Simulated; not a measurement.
# InTlSe2, PBE: a self-consistent calculation at fixed positions

Program: an electronic-structure code (development build), plane waves with its own PAW datasets. The cell is a known structure type with other elements put in, at an estimated volume. It was generated, and needn't be a real material.

## Input

Lengths are in Å, energies in eV and positions fractional. Keys for the starting density, mixing and convergence are left out.

```yaml
crystal:
  lattice:
    - [0.0, -2.011737, 3.339707]
    - [0.963002, -1.766277, -3.339707]
    - [7.892367, 0.0, 0.0]
  atoms:
    - { symbol: In, position: [0.5, 0.0, 0.5] }
    - { symbol: Tl, position: [0.0, 0.0, 0.0] }
    - { symbol: Se, position: [0.77, 0.54, 0.69] }
    - { symbol: Se, position: [0.23, 0.46, 0.31] }
kpoints:
  mp_grid: { grid: [5, 6, 3], shift: [0.0, 0.0, 0.5] }
magnetization:
  spin_polarized: false
scf:
  occupations: { method: fermi_dirac }
  lower_state_search: "off"
hamiltonian:
  pseudopotentials: { kind: paw }
  xc: pbe
basis:
  ecutwfc: 420
```

## Result

- Free energy: -27981.7920 eV per cell, -6995.4480 eV per atom (its zero depends on the PAW datasets)
- Energy extrapolated to zero smearing: -27981.7898 eV per cell
- Valence electrons: 58
- k-points at the start of the run: 46
- Spin: not polarised

Electrons near each atom are the smooth valence density's integral over a sphere (radii in Å: In 1.40, Tl 1.40, Se 1.40). The spheres may overlap, only waves up to 11 Å⁻¹ are summed, and the values aren't ionic charges.

| Atom | Electrons |
|---|---|
| In 1 | 11.53 |
| Tl 2 | 11.20 |
| Se 3 | 15.13 |
| Se 4 | 15.13 |

Long-wave Fourier components of the smooth valence density, as the integral over the cell of the density times exp(-iG·r), in electrons:

| h k l | d, Å | Re | Im |
|---|---|---|---|
| 0 0 1 | 7.565 | -11.2 | 0.00 |
| 0 0 2 | 3.782 | -0.73 | 0.00 |
| 0 1 1 | 3.340 | 2.41 | 0.00 |
| 1 -1 0 | 3.340 | 2.41 | 0.00 |
| 1 0 0 | 3.340 | 2.41 | 0.00 |
| 0 1 0 | 3.236 | -6.71 | 0.00 |
| 1 0 1 | 3.236 | -6.71 | 0.00 |
| 1 -1 -1 | 3.236 | -6.71 | 0.00 |
| 0 1 2 | 2.901 | 32.7 | 0.00 |
| 1 -1 1 | 2.901 | 32.7 | 0.00 |
| 1 0 -1 | 2.901 | 32.7 | 0.00 |
| 0 1 -1 | 2.709 | 11.3 | 0.00 |
| 1 0 2 | 2.709 | 11.3 | 0.00 |
| 1 -1 -2 | 2.709 | 11.3 | 0.00 |

This state isn't known to be the ground state.
